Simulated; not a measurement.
# MgCd2KTaO3, BLYP: a self-consistent calculation at fixed positions

Program: an electronic-structure code (development build), plane waves with its own PAW datasets. The cell is a stack of two films. It was generated, and needn't be a real material.

## Input

Lengths are in Å, energies in eV and positions fractional. Keys for the starting density, mixing and convergence are left out.

```yaml
crystal:
  lattice:
    - [3.960479, 0.007258, -0.007095]
    - [-0.007258, -3.952567, -0.000653]
    - [-0.016809, 0.001547, 9.440365]
  atoms:
    - { symbol: Mg, position: [0.727509, 0.498395, 0.218756] }
    - { symbol: Cd, position: [0.23423, 0.999073, 0.369588] }
    - { symbol: Cd, position: [0.240166, 0.992632, 0.075023] }
    - { symbol: K, position: [0.489944, 0.603916, 0.826014] }
    - { symbol: Ta, position: [0.978105, 0.108217, 0.602838] }
    - { symbol: O, position: [0.98256, 0.61519, 0.596658] }
    - { symbol: O, position: [0.482246, 0.105308, 0.600333] }
    - { symbol: O, position: [0.987788, 0.107894, 0.823871] }
kpoints:
  mp_grid: { grid: [5, 5, 2], shift: [0.5, 0.5, 0.5] }
magnetization:
  spin_polarized: false
scf:
  occupations: { method: fermi_dirac }
  lower_state_search: "off"
hamiltonian:
  pseudopotentials: { kind: paw }
  xc: blyp
basis:
  ecutwfc: 420
```

## Result

- Free energy: -31677.4439 eV per cell, -3959.6805 eV per atom (its zero depends on the PAW datasets)
- Energy extrapolated to zero smearing: -31677.4205 eV per cell
- Valence electrons: 90
- k-points at the start of the run: 25
- Spin: not polarised

Electrons near each atom are the smooth valence density's integral over a sphere (radii in Å: Mg 1.40, Cd 1.40, K 1.40, Ta 1.40, O 0.95). The spheres may overlap, only waves up to 11 Å⁻¹ are summed, and the values aren't ionic charges.

| Atom | Electrons |
|---|---|
| Mg 1 | 8.81 |
| Cd 2 | 18.95 |
| Cd 3 | 18.75 |
| K 4 | 7.91 |
| Ta 5 | 11.74 |
| O 6 | 5.78 |
| O 7 | 5.79 |
| O 8 | 5.57 |

Long-wave Fourier components of the smooth valence density, as its integral over the cell times exp(-iG·r), in electrons:

| h k l | d, Å | Re | Im |
|---|---|---|---|
| 0 0 1 | 9.440 | -6.74 | -5.27 |
| 0 0 2 | 4.720 | -0.25 | -9.31 |
| 1 0 0 | 3.960 | 8.67 | -22.3 |
| 0 1 0 | 3.953 | 29.2 | -3.71 |
| 1 0 -1 | 3.657 | 3.95 | -5.84 |
| 1 0 1 | 3.647 | -18.2 | 0.79 |
| 0 1 -1 | 3.646 | -6.47 | 11.7 |
| 0 1 1 | 3.645 | -0.90 | -2.82 |
| 0 0 3 | 3.147 | 3.97 | -2.83 |
| 1 0 -2 | 3.039 | -2.43 | -7.77 |
| 0 1 -2 | 3.031 | 18.6 | -0.33 |
| 0 1 2 | 3.030 | 11.5 | -0.82 |
| 1 0 2 | 3.029 | 9.50 | -18.7 |
| 1 -1 0 | 2.803 | 7.13 | -28.1 |

This state isn't known to be the ground state.
